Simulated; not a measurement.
# Br2O2Sc2, r2SCAN: a self-consistent calculation at fixed positions

Program: an electronic-structure code (development build), plane waves with its own PAW datasets. The cell matches entry 2206575 of the Crystallography Open Database, at 0.985 times its volume per atom.

## Input

Lengths are in Å, energies in eV and positions fractional. Keys for the starting density, mixing and convergence are left out.

```yaml
crystal:
  lattice:
    - [3.53218, 0.0, 0.0]
    - [0.0, 3.933897, 0.0]
    - [0.0, 0.0, 8.65511]
  atoms:
    - { symbol: Br, position: [0.25, 0.25, 0.16758] }
    - { symbol: Br, position: [0.75, 0.75, 0.83242] }
    - { symbol: O, position: [0.75, 0.75, 0.4679] }
    - { symbol: O, position: [0.25, 0.25, 0.5321] }
    - { symbol: Sc, position: [0.75, 0.25, 0.39341] }
    - { symbol: Sc, position: [0.25, 0.75, 0.60659] }
kpoints:
  mp_grid: { grid: [5, 5, 2], shift: [0.5, 0.5, 0.0] }
magnetization:
  spin_polarized: false
scf:
  occupations: { method: fermi_dirac, width: 0.0992 }
  lower_state_search: "off"
hamiltonian:
  pseudopotentials: { kind: paw }
  xc: r2scan
basis:
  ecutwfc: 500
```

## Result

- Free energy: -11017.2201 eV per cell, -1836.2033 eV per atom (its zero depends on the PAW datasets)
- Energy extrapolated to zero smearing: -11017.2201 eV per cell
- Valence electrons: 48
- k-points at the start of the run: 18
- Spin: not polarised

Electrons near each atom are the smooth valence density's integral over a sphere (radii in Å: Br 1.40, O 0.95, Sc 1.40). The spheres may overlap, only waves up to 11 Å⁻¹ are summed, and the values aren't ionic charges.

| Atom | Electrons |
|---|---|
| Br 1 | 6.16 |
| Br 2 | 6.16 |
| O 3 | 5.80 |
| O 4 | 5.80 |
| Sc 5 | 9.87 |
| Sc 6 | 9.87 |

Long-wave Fourier components of the smooth valence density, as the integral over the cell of the density times exp(-iG·r), in electrons:

| h k l | d, Å | Re | Im |
|---|---|---|---|
| 0 0 1 | 8.655 | -20.8 | 0.00 |
| 0 0 2 | 4.328 | 8.70 | 0.00 |
| 0 1 1 | 3.581 | -13.4 | 0.00 |
| 0 1 -1 | 3.581 | 13.4 | 0.00 |
| 1 0 1 | 3.270 | 4.30 | 0.00 |
| 1 0 -1 | 3.270 | -4.30 | 0.00 |
| 0 1 2 | 2.911 | 3.84 | 0.00 |
| 0 1 -2 | 2.911 | -3.84 | 0.00 |
| 0 0 3 | 2.885 | -7.60 | 0.00 |
| 1 0 2 | 2.736 | -18.7 | 0.00 |
| 1 0 -2 | 2.736 | 18.7 | 0.00 |
| 1 1 0 | 2.628 | -1.49 | 0.00 |
| 1 -1 0 | 2.628 | 1.49 | 0.00 |
| 1 1 1 | 2.515 | -2.37 | 0.00 |

This state isn't known to be the ground state.
